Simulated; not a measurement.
# F3RbCa, r2SCAN: a self-consistent calculation at fixed positions

Program: an electronic-structure code (development build), plane waves with its own PAW datasets. The cell is strained, with displaced atoms. It was generated, and needn't be a real material.

## Input

Lengths are in Å, energies in eV and positions fractional. Keys for the starting density, mixing and convergence are left out.

```yaml
crystal:
  lattice:
    - [4.469605, 0.032543, 0.024923]
    - [0.032543, 4.49536, 0.079329]
    - [0.024923, 0.079329, 4.454065]
  atoms:
    - { symbol: F, position: [0.016201, 0.554785, 0.539953] }
    - { symbol: F, position: [0.481289, 0.010801, 0.526915] }
    - { symbol: F, position: [0.535627, 0.528211, 0.048823] }
    - { symbol: Rb, position: [0.96317, 0.999014, 0.005867] }
    - { symbol: Ca, position: [0.509496, 0.468742, 0.487913] }
kpoints:
  mp_grid: { grid: [4, 4, 4], shift: [0.0, 0.0, 0.5] }
magnetization:
  spin_polarized: false
scf:
  occupations: { method: fermi_dirac }
  lower_state_search: "off"
hamiltonian:
  pseudopotentials: { kind: paw }
  xc: r2scan
basis:
  ecutwfc: 500
```

## Result

- Free energy: -7538.2638 eV per cell, -1507.6528 eV per atom (its zero depends on the PAW datasets)
- Energy extrapolated to zero smearing: -7538.2638 eV per cell
- Valence electrons: 40
- k-points at the start of the run: 32
- Spin: not polarised

Electrons near each atom are the smooth valence density's integral over a sphere (radii in Å: F 0.96, Rb 1.40, Ca 1.40). The spheres may overlap, only waves up to 11 Å⁻¹ are summed, and the values aren't ionic charges.

| Atom | Electrons |
|---|---|
| F 1 | 6.73 |
| F 2 | 6.75 |
| F 3 | 6.77 |
| Rb 4 | 7.45 |
| Ca 5 | 8.85 |

Long-wave Fourier components of the smooth valence density, as the integral over the cell of the density times exp(-iG·r), in electrons:

| h k l | d, Å | Re | Im |
|---|---|---|---|
| 0 1 0 | 4.493 | -7.08 | 1.53 |
| 1 0 0 | 4.469 | -7.65 | 1.84 |
| 0 0 1 | 4.452 | -7.68 | -0.02 |
| 0 1 1 | 3.220 | 4.36 | 2.27 |
| 1 1 0 | 3.191 | 4.61 | 1.82 |
| 1 0 1 | 3.171 | 5.71 | 5.57 |
| 1 -1 0 | 3.146 | 4.54 | -3.21 |
| 1 0 -1 | 3.137 | 4.21 | 0.67 |
| 0 1 -1 | 3.108 | 4.50 | -0.95 |
| 1 1 1 | 2.635 | 11.4 | -7.68 |
| 1 -1 -1 | 2.590 | 12.7 | 8.00 |
| 1 1 -1 | 2.554 | 13.1 | 0.22 |
| 1 -1 1 | 2.549 | 13.2 | -0.20 |
| 0 2 0 | 2.246 | 18.7 | -3.41 |

This state isn't known to be the ground state.
